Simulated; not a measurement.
# Te6Sn6, r2SCAN: a self-consistent calculation at fixed positions

Program: an electronic-structure code (development build), plane waves with its own PAW datasets. The cell is a known structure type with other elements put in, then strained and with its atoms displaced. It was generated, and needn't be a real material.

## Input

Lengths are in Å, energies in eV and positions fractional. Keys for the starting density, mixing and convergence are left out.

```yaml
crystal:
  lattice:
    - [-0.073586, 4.275408, -0.114123]
    - [9.200653, -2.294766, 0.218269]
    - [-2.933978, 0.330553, -10.637969]
  atoms:
    - { symbol: Te, position: [0.467055, 0.913811, 0.175342] }
    - { symbol: Te, position: [0.506893, 0.110834, 0.820101] }
    - { symbol: Te, position: [0.212231, 0.325122, 0.533822] }
    - { symbol: Te, position: [0.824693, 0.687636, 0.436392] }
    - { symbol: Sn, position: [0.770176, 0.538902, 0.199439] }
    - { symbol: Sn, position: [0.259507, 0.443679, 0.763535] }
    - { symbol: Sn, position: [0.440671, 0.890478, 0.414186] }
    - { symbol: Sn, position: [0.573528, 0.12648, 0.582916] }
    - { symbol: Te, position: [0.129389, 0.309673, 0.181592] }
    - { symbol: Te, position: [0.880045, 0.732852, 0.824771] }
    - { symbol: Sn, position: [0.929332, 0.716033, 0.068832] }
    - { symbol: Sn, position: [0.151388, 0.29002, 0.933459] }
kpoints:
  mp_grid: { grid: [4, 2, 2], shift: [0.5, 0.0, 0.5] }
magnetization:
  spin_polarized: false
scf:
  occupations: { method: fermi_dirac }
  lower_state_search: "off"
hamiltonian:
  pseudopotentials: { kind: paw }
  xc: r2scan
basis:
  ecutwfc: 500
```

## Result

- Free energy: -78194.6948 eV per cell, -6516.2246 eV per atom (its zero depends on the PAW datasets)
- Energy extrapolated to zero smearing: -78194.5398 eV per cell
- Valence electrons: 180
- k-points at the start of the run: 8
- Spin: not polarised

Electrons near each atom are the smooth valence density's integral over a sphere (radii in Å: Te 1.40, Sn 1.40). The spheres may overlap, only waves up to 11 Å⁻¹ are summed, and the values aren't ionic charges.

| Atom | Electrons |
|---|---|
| Te 1 | 14.18 |
| Te 2 | 14.23 |
| Te 3 | 14.23 |
| Te 4 | 14.18 |
| Sn 5 | 12.46 |
| Sn 6 | 12.37 |
| Sn 7 | 12.46 |
| Sn 8 | 12.47 |
| Te 9 | 14.12 |
| Te 10 | 14.02 |
| Sn 11 | 12.43 |
| Sn 12 | 12.44 |

Long-wave Fourier components of the smooth valence density, as its integral over the cell times exp(-iG·r), in electrons:

| h k l | d, Å | Re | Im |
|---|---|---|---|
| 0 0 1 | 10.574 | 4.25 | -2.50 |
| 0 1 0 | 8.790 | -6.95 | -2.64 |
| 0 1 -1 | 7.949 | -31.0 | -0.05 |
| 0 1 1 | 5.982 | 15.6 | 4.16 |
| 0 0 2 | 5.287 | -5.64 | -0.58 |
| 0 1 -2 | 5.227 | 21.9 | -5.15 |
| 0 2 -1 | 4.537 | -26.1 | 5.92 |
| 0 2 0 | 4.395 | -28.3 | 8.11 |
| 1 -1 0 | 4.166 | 3.05 | -6.36 |
| 1 0 0 | 4.131 | -1.32 | -6.50 |
| 0 1 2 | 4.054 | -8.76 | 4.92 |
| 1 -1 1 | 4.042 | 5.80 | 2.47 |
| 0 2 -2 | 3.975 | -36.2 | 8.10 |
| 1 0 -1 | 3.868 | 9.48 | 3.04 |

This state isn't known to be the ground state.
